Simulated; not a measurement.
# O2Np2I2, PBE: a self-consistent calculation at fixed positions

Program: an electronic-structure code (development build), plane waves with its own PAW datasets. The cell matches entry 4031410 of the Crystallography Open Database, at 1.001 times its volume per atom. It carries a charge of +2 e.

## Input

Lengths are in Å, energies in eV and positions fractional. Keys for the starting density, mixing and convergence are left out.

```yaml
crystal:
  lattice:
    - [4.052924, 0.0, 0.0]
    - [0.0, 4.052924, 0.0]
    - [0.0, 0.0, 9.197366]
  atoms:
    - { symbol: O, position: [0.0, 0.0, 0.0] }
    - { symbol: O, position: [0.5, 0.5, 0.0] }
    - { symbol: Np, position: [0.0, 0.5, 0.1311] }
    - { symbol: Np, position: [0.5, 0.0, 0.8689] }
    - { symbol: I, position: [0.0, 0.5, 0.6699] }
    - { symbol: I, position: [0.5, 0.0, 0.3301] }
kpoints:
  mp_grid: { grid: [5, 5, 2], shift: [0.5, 0.5, 0.5] }
magnetization:
  spin_polarized: false
scf:
  occupations: { method: fermi_dirac }
  lower_state_search: "off"
hamiltonian:
  pseudopotentials: { kind: paw }
  xc: pbe
total_charge: 2
basis:
  ecutwfc: 420
```

## Result

- Free energy: -45316.9276 eV per cell, -7552.8213 eV per atom (its zero depends on the PAW datasets)
- Energy extrapolated to zero smearing: -45316.4640 eV per cell
- Valence electrons: 74
- k-points at the start of the run: 6
- Spin: not polarised

Electrons near each atom are the smooth valence density's integral over a sphere (radii in Å: O 0.95, Np 1.40, I 1.40). The spheres may overlap, only waves up to 11 Å⁻¹ are summed, and the values aren't ionic charges.

| Atom | Electrons |
|---|---|
| O 1 | 5.64 |
| O 2 | 5.64 |
| Np 3 | 11.77 |
| Np 4 | 11.77 |
| I 5 | 14.88 |
| I 6 | 14.88 |

Long-wave Fourier components of the smooth valence density, as the integral over the cell of the density times exp(-iG·r), in electrons:

| h k l | d, Å | Re | Im |
|---|---|---|---|
| 0 0 1 | 9.197 | 14.5 | 0.00 |
| 0 0 2 | 4.599 | -5.02 | 0.00 |
| 0 1 1 | 3.709 | 0.00 | -8.66 |
| 0 1 -1 | 3.709 | 0.00 | 8.66 |
| 1 0 1 | 3.709 | 0.00 | 8.66 |
| 1 0 -1 | 3.709 | 0.00 | -8.66 |
| 0 0 3 | 3.066 | 19.0 | 0.00 |
| 0 1 2 | 3.041 | 0.00 | 30.3 |
| 0 1 -2 | 3.041 | 0.00 | -30.3 |
| 1 0 2 | 3.041 | 0.00 | -30.3 |
| 1 0 -2 | 3.041 | 0.00 | 30.3 |
| 1 1 0 | 2.866 | -22.6 | 0.00 |
| 1 -1 0 | 2.866 | -22.6 | 0.00 |
| 1 1 1 | 2.736 | 9.60 | 0.00 |

This state isn't known to be the ground state.
